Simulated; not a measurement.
# Dy3Pd3Sm3, LDA: a self-consistent calculation at fixed positions

Program: an electronic-structure code (development build), plane waves with its own PAW datasets. The cell is disordered. It was generated, and needn't be a real material.

## Input

Lengths are in Å, energies in eV and positions fractional. Keys for the starting density, mixing and convergence are left out.

```yaml
crystal:
  lattice:
    - [6.118483, -1.354006, 0.225366]
    - [-0.21031, 5.958014, -0.460559]
    - [0.276539, -0.165027, 6.10381]
  atoms:
    - { symbol: Dy, position: [0.408903, 0.008118, 0.400735] }
    - { symbol: Dy, position: [0.522006, 0.852975, 0.856355] }
    - { symbol: Dy, position: [0.991309, 0.703919, 0.751729] }
    - { symbol: Pd, position: [0.469009, 0.295509, 0.007541] }
    - { symbol: Pd, position: [0.186834, 0.533298, 0.347793] }
    - { symbol: Pd, position: [0.279015, 0.40983, 0.708795] }
    - { symbol: Sm, position: [0.904533, 0.104652, 0.508851] }
    - { symbol: Sm, position: [0.63688, 0.554402, 0.397975] }
    - { symbol: Sm, position: [0.929282, 0.242556, 0.020933] }
kpoints:
  mp_grid: { grid: [3, 3, 3], shift: [0.0, 0.0, 0.0] }
magnetization:
  spin_polarized: false
scf:
  occupations: { method: gaussian, width: 0.141 }
  lower_state_search: "off"
hamiltonian:
  pseudopotentials: { kind: paw }
  xc: lda
basis:
  ecutwfc: 420
```

## Result

- Free energy: -75829.6026 eV per cell, -8425.5114 eV per atom (its zero depends on the PAW datasets)
- Energy extrapolated to zero smearing: -75828.7513 eV per cell
- Valence electrons: 162
- k-points at the start of the run: 14
- Spin: not polarised

Electrons near each atom are the smooth valence density's integral over a sphere (radii in Å: Dy 1.40, Pd 1.40, Sm 1.40). The spheres may overlap, only waves up to 11 Å⁻¹ are summed, and the values aren't ionic charges.

| Atom | Electrons |
|---|---|
| Dy 1 | 18.04 |
| Dy 2 | 18.09 |
| Dy 3 | 18.07 |
| Pd 4 | 17.33 |
| Pd 5 | 17.40 |
| Pd 6 | 17.56 |
| Sm 7 | 13.97 |
| Sm 8 | 13.90 |
| Sm 9 | 13.89 |

Long-wave Fourier components of the smooth valence density, as its integral over the cell times exp(-iG·r), in electrons:

| h k l | d, Å | Re | Im |
|---|---|---|---|
| 0 0 1 | 6.067 | -11.4 | 13.6 |
| 1 0 0 | 6.056 | -12.6 | -16.3 |
| 0 1 0 | 5.764 | -12.1 | -7.90 |
| 1 -1 0 | 4.806 | -6.69 | 15.8 |
| 1 0 1 | 4.425 | -8.06 | 16.6 |
| 0 1 -1 | 4.373 | 15.2 | -13.5 |
| 1 0 -1 | 4.160 | -9.28 | -0.07 |
| 1 -1 1 | 4.011 | -5.75 | 5.78 |
| 0 1 1 | 4.008 | -13.7 | -11.5 |
| 1 1 0 | 3.742 | -15.0 | 16.0 |
| 1 -1 -1 | 3.563 | 3.30 | -10.5 |
| 1 1 -1 | 3.211 | 15.3 | 11.2 |
| 1 1 1 | 3.159 | -15.9 | -8.29 |
| 0 0 2 | 3.033 | 5.42 | 34.0 |

This state isn't known to be the ground state.
